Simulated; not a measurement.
# Mn2Pr, HSE06: a self-consistent calculation at fixed positions

Program: an electronic-structure code (development build), plane waves with its own PAW datasets. The cell is a known structure type with other elements put in, at an estimated volume. It was generated, and needn't be a real material.

## Input

Lengths are in Å, energies in eV and positions fractional. Keys for the starting density, mixing and convergence are left out.

```yaml
crystal:
  lattice:
    - [4.38703656, 0.0, 0.0]
    - [-2.19351778, 3.79928824, 0.0]
    - [0.0, 0.0, 3.14604909]
  atoms:
    - { symbol: Mn, position: [0.3333, 0.6667, 0.4783], spin: 4.5 }
    - { symbol: Mn, position: [0.6667, 0.3333, 0.5217], spin: 4.5 }
    - { symbol: Pr, position: [0.0, 0.0, 0.0], spin: 2.0 }
kpoints:
  mp_grid: { grid: [5, 5, 6], shift: [0, 0, 0] }
magnetization:
  spin_polarized: true
scf:
  occupations: { method: fermi_dirac }
hamiltonian:
  pseudopotentials: { kind: paw }
  xc: hse06
basis:
  ecutwfc: 420
```

## Result

- Free energy: -14732.1975 eV per cell, -4910.7325 eV per atom (its zero depends on the PAW datasets)
- Energy extrapolated to zero smearing: -14732.1685 eV per cell
- Valence electrons: 43
- k-points at the start of the run: 48
- Spin: collinear
- Total spin moment of the cell: about 4.8 μB

Electrons near each atom are the smooth valence density's integral over a sphere (radii in Å: Mn 1.40, Pr 1.40). The spheres may overlap, only waves up to 11 Å⁻¹ are summed, and the values aren't ionic charges. The spin moments are the program's own, from other spheres that don't overlap.

| Atom | Electrons | Spin moment, μB |
|---|---|---|
| Mn 1 | 14.45 | 3.83 |
| Mn 2 | 14.45 | 3.83 |
| Pr 3 | 10.76 | -2.39 |

Long-wave Fourier components of the smooth valence density, as its integral over the cell times exp(-iG·r), in electrons:

| h k l | d, Å | Re | Im |
|---|---|---|---|
| 0 1 0 | 3.799 | -4.25 | 0.00 |
| 1 0 0 | 3.799 | -4.25 | 0.00 |
| 1 -1 0 | 3.799 | -4.25 | 0.00 |
| 0 0 1 | 3.146 | -15.1 | 0.00 |
| 0 1 1 | 2.423 | 14.7 | 0.00 |
| 0 1 -1 | 2.423 | 10.6 | 0.00 |
| 1 0 1 | 2.423 | 10.6 | 0.00 |
| 1 0 -1 | 2.423 | 14.7 | 0.00 |
| 1 -1 1 | 2.423 | 14.8 | 0.00 |
| 1 -1 -1 | 2.423 | 10.6 | 0.00 |
| 1 1 0 | 2.193 | 19.4 | 0.00 |
| 1 -2 0 | 2.193 | 19.4 | 0.00 |
| 2 -1 0 | 2.193 | 19.4 | 0.00 |
| 0 2 0 | 1.900 | -5.10 | 0.00 |

This state isn't known to be the ground state. A hybrid can settle in a wrong state on a partly filled d or f shell, so these values are doubtful.
